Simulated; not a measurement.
# NaAu2O4, a composed functional: a self-consistent calculation at fixed positions

Program: an electronic-structure code (development build), plane waves with its own PAW datasets. The cell is a crystal's, with a point defect. It was generated, and needn't be a real material.

## Input

Lengths are in Å, energies in eV and positions fractional. Keys for the starting density, mixing and convergence are left out.

```yaml
crystal:
  lattice:
    - [3.804168, -0.014682, 0.012422]
    - [1.923516, -5.562452, -0.149414]
    - [-0.018128, -0.155584, -5.504422]
  atoms:
    - { symbol: Na, position: [0.698657, 0.622873, 0.246805] }
    - { symbol: Au, position: [0.982195, 0.037446, 0.746137] }
    - { symbol: Au, position: [0.012768, 0.962756, 0.253959] }
    - { symbol: O, position: [0.114871, 0.756712, 0.997168] }
    - { symbol: O, position: [0.892517, 0.242017, 0.506833] }
    - { symbol: O, position: [0.874691, 0.239821, 0.991892] }
    - { symbol: O, position: [0.122684, 0.759886, 0.499154] }
kpoints:
  mp_grid: { grid: [5, 3, 4], shift: [0.5, 0.5, 0.0] }
magnetization:
  spin_polarized: false
scf:
  occupations: { method: fermi_dirac }
  lower_state_search: "off"
hamiltonian:
  pseudopotentials: { kind: paw }
  xc: { exchange: { rpw86: 0.81, rpbe: 0.19 }, correlation: vwn5 }
basis:
  ecutwfc: 420
```

## Result

- Free energy: -30436.4561 eV per cell, -4348.0652 eV per atom (its zero depends on the PAW datasets)
- Energy extrapolated to zero smearing: -30436.3638 eV per cell
- Valence electrons: 71
- k-points at the start of the run: 31
- Spin: not polarised

Electrons near each atom are the smooth valence density's integral over a sphere (radii in Å: Na 1.40, Au 1.40, O 0.95). The spheres may overlap, only waves up to 11 Å⁻¹ are summed, and the values aren't ionic charges.

| Atom | Electrons |
|---|---|
| Na 1 | 8.38 |
| Au 2 | 19.02 |
| Au 3 | 18.92 |
| O 4 | 5.73 |
| O 5 | 5.85 |
| O 6 | 5.73 |
| O 7 | 5.87 |

Long-wave Fourier components of the smooth valence density, as its integral over the cell times exp(-iG·r), in electrons:

| h k l | d, Å | Re | Im |
|---|---|---|---|
| 0 1 0 | 5.548 | 26.6 | 5.53 |
| 0 0 1 | 5.498 | -0.59 | -7.28 |
| 0 1 1 | 4.020 | 11.3 | 5.31 |
| 0 1 -1 | 3.800 | -12.5 | -5.00 |
| 1 1 0 | 3.607 | 36.9 | -6.00 |
| 1 0 0 | 3.590 | 38.3 | 6.97 |
| 1 0 -1 | 3.040 | -4.69 | -1.73 |
| 1 1 1 | 3.032 | -3.02 | 3.72 |
| 1 1 -1 | 3.000 | 2.14 | -2.73 |
| 1 0 1 | 2.972 | 3.09 | 2.99 |
| 0 2 0 | 2.774 | 2.63 | -6.51 |
| 0 0 2 | 2.749 | -10.9 | 0.01 |
| 1 2 0 | 2.663 | 14.3 | 2.52 |
| 1 -1 0 | 2.641 | 14.6 | -2.52 |

This state isn't known to be the ground state.
